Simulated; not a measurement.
# K2ScF6Na, PBE: a self-consistent calculation at fixed positions

Program: an electronic-structure code (development build), plane waves with its own PAW datasets. The cell is strained, with displaced atoms. It was generated, and needn't be a real material.

## Input

Lengths are in Å, energies in eV and positions fractional. Keys for the starting density, mixing and convergence are left out.

```yaml
crystal:
  lattice:
    - [-0.052213, 4.15534, 4.228706]
    - [4.145873, -0.021446, 4.197939]
    - [4.13868, 4.117379, -0.014252]
  atoms:
    - { symbol: K, position: [0.240169, 0.248451, 0.240067] }
    - { symbol: K, position: [0.731779, 0.768949, 0.76521] }
    - { symbol: Sc, position: [0.015827, 0.97739, 0.00711] }
    - { symbol: F, position: [0.758145, 0.272622, 0.220204] }
    - { symbol: F, position: [0.202042, 0.79968, 0.259435] }
    - { symbol: F, position: [0.234138, 0.735084, 0.724536] }
    - { symbol: F, position: [0.749793, 0.217912, 0.789945] }
    - { symbol: F, position: [0.174187, 0.245978, 0.80757] }
    - { symbol: F, position: [0.843967, 0.712626, 0.211717] }
    - { symbol: Na, position: [0.516385, 0.515851, 0.492426] }
kpoints:
  mp_grid: { grid: [4, 4, 4], shift: [0.5, 0.5, 0.5] }
magnetization:
  spin_polarized: false
scf:
  occupations: { method: fermi_dirac }
  lower_state_search: "off"
hamiltonian:
  pseudopotentials: { kind: paw }
  xc: pbe
basis:
  ecutwfc: 420
```

## Result

- Free energy: -11562.6758 eV per cell, -1156.2676 eV per atom (its zero depends on the PAW datasets)
- Energy extrapolated to zero smearing: -11562.6758 eV per cell
- Valence electrons: 80
- k-points at the start of the run: 32
- Spin: not polarised

Electrons near each atom are the smooth valence density's integral over a sphere (radii in Å: K 1.40, Sc 1.40, F 0.96, Na 1.40). The spheres may overlap, only waves up to 11 Å⁻¹ are summed, and the values aren't ionic charges.

| Atom | Electrons |
|---|---|
| K 1 | 7.84 |
| K 2 | 7.82 |
| Sc 3 | 10.92 |
| F 4 | 6.72 |
| F 5 | 6.78 |
| F 6 | 6.73 |
| F 7 | 6.74 |
| F 8 | 6.78 |
| F 9 | 6.78 |
| Na 10 | 8.79 |

Long-wave Fourier components of the smooth valence density, as its integral over the cell times exp(-iG·r), in electrons:

| h k l | d, Å | Re | Im |
|---|---|---|---|
| 1 0 0 | 4.871 | 9.84 | -0.09 |
| 0 1 0 | 4.824 | 1.83 | 1.49 |
| 0 0 1 | 4.812 | 6.95 | -1.12 |
| 1 1 1 | 4.791 | -1.74 | 0.81 |
| 1 1 0 | 4.220 | 15.9 | -1.22 |
| 0 1 1 | 4.168 | 13.8 | -2.41 |
| 1 0 1 | 4.147 | 14.7 | -1.33 |
| 1 0 -1 | 2.982 | 15.0 | 4.67 |
| 2 1 1 | 2.963 | 13.5 | 0.21 |
| 1 -1 0 | 2.961 | 10.3 | -4.39 |
| 0 1 -1 | 2.952 | 12.5 | -5.44 |
| 1 2 1 | 2.950 | 11.6 | -5.53 |
| 1 1 2 | 2.919 | 12.3 | -2.88 |
| 2 1 0 | 2.551 | -5.72 | 1.59 |

This state isn't known to be the ground state.
